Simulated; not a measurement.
# Se4Gd2Li2, PBE +U: a self-consistent calculation at fixed positions

Program: an electronic-structure code (development build), plane waves with its own PAW datasets. The cell is a known structure type with other elements put in, at an estimated volume. It was generated, and needn't be a real material.

## Input

Lengths are in Å, energies in eV and positions fractional. Keys for the starting density, mixing and convergence are left out.

```yaml
crystal:
  lattice:
    - [1.98510165, 3.43829679, 0.0]
    - [-3.97020132, 4.58439539, 6.76931652]
    - [1.98510165, 1.1460986, 6.76931652]
  atoms:
    - { symbol: Se, position: [0.11, 0.63, 0.15] }
    - { symbol: Se, position: [0.61, 0.13, 0.65] }
    - { symbol: Se, position: [0.39, 0.87, 0.35] }
    - { symbol: Se, position: [0.89, 0.37, 0.85] }
    - { symbol: Gd, position: [0.0, 0.0, 0.0] }
    - { symbol: Gd, position: [0.5, 0.5, 0.5] }
    - { symbol: Li, position: [0.25, 0.25, 0.25] }
    - { symbol: Li, position: [0.75, 0.75, 0.75] }
kpoints:
  mp_grid: { grid: [5, 3, 4], shift: [0.5, 0.5, 0.5] }
magnetization:
  spin_polarized: true
scf:
  occupations: { method: fermi_dirac, width: 0.0664 }
hamiltonian:
  pseudopotentials: { kind: paw }
  xc: pbe
  hubbard:
    projectors: all-electron-ortho-atomic
    sites: [{ species: Gd, l: f, u: 6.05, j: 0.82 }]
total_charge: -1
basis:
  ecutwfc: 420
```

## Result

- Free energy: -40951.6598 eV per cell, -5118.9575 eV per atom (its zero depends on the PAW datasets)
- Energy extrapolated to zero smearing: -40951.6444 eV per cell
- Valence electrons: 107
- k-points at the start of the run: 30
- Spin: collinear
- Total spin moment of the cell: about 14.8 μB

Electrons near each atom are the smooth valence density's integral over a sphere (radii in Å: Se 1.40, Gd 1.40, Li 1.40). The spheres may overlap, only waves up to 11 Å⁻¹ are summed, and the values aren't ionic charges. The spin moments are the program's own, from other spheres that don't overlap.

| Atom | Electrons | Spin moment, μB |
|---|---|---|
| Se 1 | 15.26 | -0.01 |
| Se 2 | 15.26 | -0.01 |
| Se 3 | 15.26 | -0.01 |
| Se 4 | 15.26 | -0.01 |
| Gd 5 | 16.00 | 7.07 |
| Gd 6 | 16.00 | 7.07 |
| Li 7 | 2.37 | 0.00 |
| Li 8 | 2.37 | 0.00 |

Long-wave Fourier components of the smooth valence density, as its integral over the cell times exp(-iG·r), in electrons:

| h k l | d, Å | Re | Im |
|---|---|---|---|
| 0 1 1 | 6.769 | 37.5 | 0.00 |
| 1 0 1 | 3.390 | 16.2 | 0.00 |
| 1 1 0 | 3.390 | 16.2 | 0.00 |
| 0 2 0 | 3.390 | 16.2 | 0.00 |
| 0 2 2 | 3.385 | -17.1 | 0.00 |
| 1 2 1 | 3.257 | -19.8 | 0.00 |
| 1 -1 0 | 3.257 | -19.8 | 0.00 |
| 0 1 -1 | 3.257 | -19.8 | 0.00 |
| 1 0 -1 | 2.847 | 64.2 | 0.00 |
| 1 1 2 | 2.847 | 64.2 | 0.00 |
| 0 3 1 | 2.847 | 64.2 | 0.00 |
| 1 3 2 | 2.624 | 2.67 | 0.00 |
| 1 -2 -1 | 2.624 | 2.67 | 0.00 |
| 0 0 2 | 2.624 | 2.68 | 0.00 |

This state isn't known to be the ground state.
